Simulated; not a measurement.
# I2Al2O6, PBE: a self-consistent calculation at fixed positions

Program: an electronic-structure code (development build), plane waves with its own PAW datasets. The cell is a known structure type with other elements put in, then strained and with its atoms displaced. It was generated, and needn't be a real material.

## Input

Lengths are in Å, energies in eV and positions fractional. Keys for the starting density, mixing and convergence are left out.

```yaml
crystal:
  lattice:
    - [2.015015, 3.404856, -0.012211]
    - [-1.908123, 3.343142, -0.002203]
    - [-0.028611, -0.02379, 11.353801]
  atoms:
    - { symbol: I, position: [0.006143, 0.077918, 0.003339] }
    - { symbol: I, position: [0.980896, 0.037795, 0.48619] }
    - { symbol: Al, position: [0.331113, 0.362365, 0.248676] }
    - { symbol: Al, position: [0.602865, 0.696094, 0.756948] }
    - { symbol: O, position: [0.016543, 0.990096, 0.231641] }
    - { symbol: O, position: [0.994529, 0.021675, 0.748384] }
    - { symbol: O, position: [0.341873, 0.308393, 0.06764] }
    - { symbol: O, position: [0.674971, 0.684811, 0.590719] }
    - { symbol: O, position: [0.285968, 0.360779, 0.410413] }
    - { symbol: O, position: [0.673295, 0.716823, 0.920397] }
kpoints:
  mp_grid: { grid: [5, 5, 2], shift: [0.5, 0.0, 0.5] }
magnetization:
  spin_polarized: false
scf:
  occupations: { method: fermi_dirac }
  lower_state_search: "off"
hamiltonian:
  pseudopotentials: { kind: paw }
  xc: pbe
basis:
  ecutwfc: 420
```

## Result

- Free energy: -19497.8068 eV per cell, -1949.7807 eV per atom (its zero depends on the PAW datasets)
- Energy extrapolated to zero smearing: -19497.7302 eV per cell
- Valence electrons: 76
- k-points at the start of the run: 25
- Spin: not polarised

Electrons near each atom are the smooth valence density's integral over a sphere (radii in Å: I 1.40, Al 1.40, O 0.95). The spheres may overlap, only waves up to 11 Å⁻¹ are summed, and the values aren't ionic charges.

| Atom | Electrons |
|---|---|
| I 1 | 14.86 |
| I 2 | 14.74 |
| Al 3 | 2.26 |
| Al 4 | 2.39 |
| O 5 | 5.53 |
| O 6 | 5.52 |
| O 7 | 5.61 |
| O 8 | 5.52 |
| O 9 | 5.60 |
| O 10 | 5.60 |

Long-wave Fourier components of the smooth valence density, as its integral over the cell times exp(-iG·r), in electrons:

| h k l | d, Å | Re | Im |
|---|---|---|---|
| 0 0 1 | 11.354 | 1.38 | -1.21 |
| 0 0 2 | 5.677 | 25.1 | 1.03 |
| 0 0 3 | 3.784 | 1.81 | -3.84 |
| 1 0 0 | 3.438 | 22.9 | 0.21 |
| 1 1 0 | 3.373 | 17.2 | -6.55 |
| 0 1 0 | 3.345 | 21.6 | -6.84 |
| 1 0 -1 | 3.296 | 8.81 | 0.52 |
| 1 0 1 | 3.284 | -10.7 | -3.12 |
| 1 1 -1 | 3.237 | -9.74 | -1.61 |
| 1 1 1 | 3.229 | 6.47 | -5.17 |
| 0 1 1 | 3.210 | -7.27 | -2.99 |
| 0 1 -1 | 3.207 | 9.75 | -2.77 |
| 1 0 -2 | 2.949 | 5.97 | -0.50 |
| 1 0 2 | 2.932 | 7.92 | 1.84 |

This state isn't known to be the ground state.
